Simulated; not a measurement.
# SrVO6BiFe, a composed functional +U: a self-consistent calculation at fixed positions

Program: an electronic-structure code (development build), plane waves with its own PAW datasets. The cell is a stack of two films. It was generated, and needn't be a real material.

## Input

Lengths are in Å, energies in eV and positions fractional. Keys for the starting density, mixing and convergence are left out.

```yaml
crystal:
  lattice:
    - [3.830824, -0.057242, 0.034793]
    - [-0.057242, 4.033773, 0.064668]
    - [0.074249, 0.138004, 7.993636]
  atoms:
    - { symbol: Sr, position: [0.993482, 0.715083, 0.345412], spin: 0.0 }
    - { symbol: V, position: [0.516982, 0.228344, 0.100573], spin: 2.0 }
    - { symbol: O, position: [0.001077, 0.203901, 0.12528], spin: 0.0 }
    - { symbol: O, position: [0.535563, 0.192332, 0.334547], spin: 0.0 }
    - { symbol: O, position: [0.533247, 0.709511, 0.105107], spin: 0.0 }
    - { symbol: O, position: [0.504821, 0.536203, 0.834443], spin: 0.0 }
    - { symbol: O, position: [0.0041, 0.01111, 0.836979], spin: 0.0 }
    - { symbol: O, position: [0.007505, 0.55356, 0.60067], spin: 0.0 }
    - { symbol: Bi, position: [0.019219, 0.526104, 0.848836], spin: 0.0 }
    - { symbol: Fe, position: [0.530337, 0.033166, 0.616256], spin: 4.0 }
kpoints:
  mp_grid: { grid: [5, 5, 3], shift: [0.0, 0.0, 0.0] }
magnetization:
  spin_polarized: true
scf:
  occupations: { method: fermi_dirac }
hamiltonian:
  pseudopotentials: { kind: paw }
  xc: { exchange: r2scan, correlation: pbe }
  hubbard:
    projectors: all-electron-ortho-atomic
    sites: [{ species: V, l: d, u_eff: 3.15 }]
basis:
  ecutwfc: 500
```

## Result

- Free energy: -26772.6207 eV per cell, -2677.2621 eV per atom (its zero depends on the PAW datasets)
- Energy extrapolated to zero smearing: -26772.5959 eV per cell
- Valence electrons: 90
- k-points at the start of the run: 38
- Spin: collinear
- Total spin moment of the cell: about 2.4 μB

Electrons near each atom are the smooth valence density's integral over a sphere (radii in Å: Sr 1.40, V 1.40, O 0.95, Bi 1.40, Fe 1.40). The spheres may overlap, only waves up to 11 Å⁻¹ are summed, and the values aren't ionic charges. The spin moments are the program's own, from other spheres that don't overlap.

| Atom | Electrons | Spin moment, μB |
|---|---|---|
| Sr 1 | 8.21 | 0.00 |
| V 2 | 12.97 | -1.26 |
| O 3 | 5.80 | 0.02 |
| O 4 | 5.69 | 0.10 |
| O 5 | 5.72 | 0.20 |
| O 6 | 5.95 | 0.02 |
| O 7 | 5.82 | 0.03 |
| O 8 | 5.78 | 0.06 |
| Bi 9 | 13.70 | 0.00 |
| Fe 10 | 14.60 | 3.50 |

Eigenvalues of the Hubbard occupation matrices (spin up; spin down):

- V 2 3d: 0.09 0.09 0.13 0.21 0.25; 0.18 0.23 0.31 0.75 0.97

Long-wave Fourier components of the smooth valence density, as its integral over the cell times exp(-iG·r), in electrons:

| h k l | d, Å | Re | Im |
|---|---|---|---|
| 0 0 1 | 7.989 | 8.34 | 7.18 |
| 0 1 0 | 4.031 | -0.14 | -6.87 |
| 0 0 2 | 3.995 | -5.76 | -8.36 |
| 1 0 0 | 3.829 | -5.89 | 4.44 |
| 0 1 1 | 3.648 | -16.0 | -9.45 |
| 0 1 -1 | 3.551 | -2.93 | -2.17 |
| 1 0 1 | 3.479 | 3.71 | 5.29 |
| 1 0 -1 | 3.428 | 0.21 | -7.73 |
| 0 1 2 | 2.886 | -8.66 | -15.6 |
| 1 -1 0 | 2.818 | -15.5 | -8.10 |
| 1 0 2 | 2.791 | -1.61 | 21.0 |
| 0 1 -2 | 2.791 | 12.1 | 12.6 |
| 1 0 -2 | 2.738 | -8.03 | -19.9 |
| 1 1 0 | 2.736 | -12.7 | 13.8 |

This state isn't known to be the ground state.
